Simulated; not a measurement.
# VCl2, a composed functional: a self-consistent calculation at fixed positions

Program: an electronic-structure code (development build), plane waves with its own PAW datasets. The cell is a known structure type with other elements put in, at an estimated volume. It was generated, and needn't be a real material.

## Input

Lengths are in Å, energies in eV and positions fractional. Keys for the starting density, mixing and convergence are left out.

```yaml
crystal:
  lattice:
    - [1.046731, -3.485628, 0.0]
    - [0.0, 1.899976, -3.10409]
    - [6.326954, 0.0, 0.0]
  atoms:
    - { symbol: V, position: [0.0, 0.0, 0.0], spin: 2.0 }
    - { symbol: Cl, position: [0.5, 0.75, 0.75] }
    - { symbol: Cl, position: [0.5, 0.25, 0.25] }
kpoints:
  mp_grid: { grid: [6, 6, 3], shift: [0, 0, 0] }
magnetization:
  spin_polarized: true
scf:
  occupations: { method: fermi_dirac }
hamiltonian:
  pseudopotentials: { kind: paw }
  xc: { exchange: pbe, correlation: pbe, exx: { coeff: 0.126 } }
basis:
  ecutwfc: 420
```

## Result

- Free energy: -5075.8884 eV per cell, -1691.9628 eV per atom (its zero depends on the PAW datasets)
- Energy extrapolated to zero smearing: -5075.8884 eV per cell
- Valence electrons: 27
- k-points at the start of the run: 34
- Spin: collinear
- Total spin moment of the cell: about 3.0 μB

Electrons near each atom are the smooth valence density's integral over a sphere (radii in Å: V 1.40, Cl 1.28). The spheres may overlap, only waves up to 11 Å⁻¹ are summed, and the values aren't ionic charges. The spin moments are the program's own, from other spheres that don't overlap.

| Atom | Electrons | Spin moment, μB |
|---|---|---|
| V 1 | 11.79 | 2.56 |
| Cl 2 | 6.24 | -0.01 |
| Cl 3 | 6.24 | -0.01 |

Long-wave Fourier components of the smooth valence density, as the integral over the cell of the density times exp(-iG·r), in electrons:

| h k l | d, Å | Re | Im |
|---|---|---|---|
| 0 0 1 | 5.968 | 11.3 | 0.00 |
| 1 0 1 | 3.104 | 8.50 | 0.00 |
| 1 -1 0 | 3.104 | 8.50 | 0.00 |
| 0 1 0 | 3.104 | 8.50 | 0.00 |
| 0 0 2 | 2.984 | 1.40 | 0.00 |
| 0 1 1 | 2.973 | 1.37 | 0.00 |
| 1 0 0 | 2.973 | 1.37 | 0.00 |
| 1 -1 1 | 2.973 | 1.37 | 0.00 |
| 0 1 -1 | 2.577 | 12.9 | 0.00 |
| 1 0 2 | 2.577 | 12.9 | 0.00 |
| 1 -1 -1 | 2.577 | 12.9 | 0.00 |
| 0 1 2 | 2.366 | 6.84 | 0.00 |
| 1 0 -1 | 2.366 | 6.84 | 0.00 |
| 1 -1 2 | 2.366 | 6.84 | 0.00 |

This state isn't known to be the ground state.
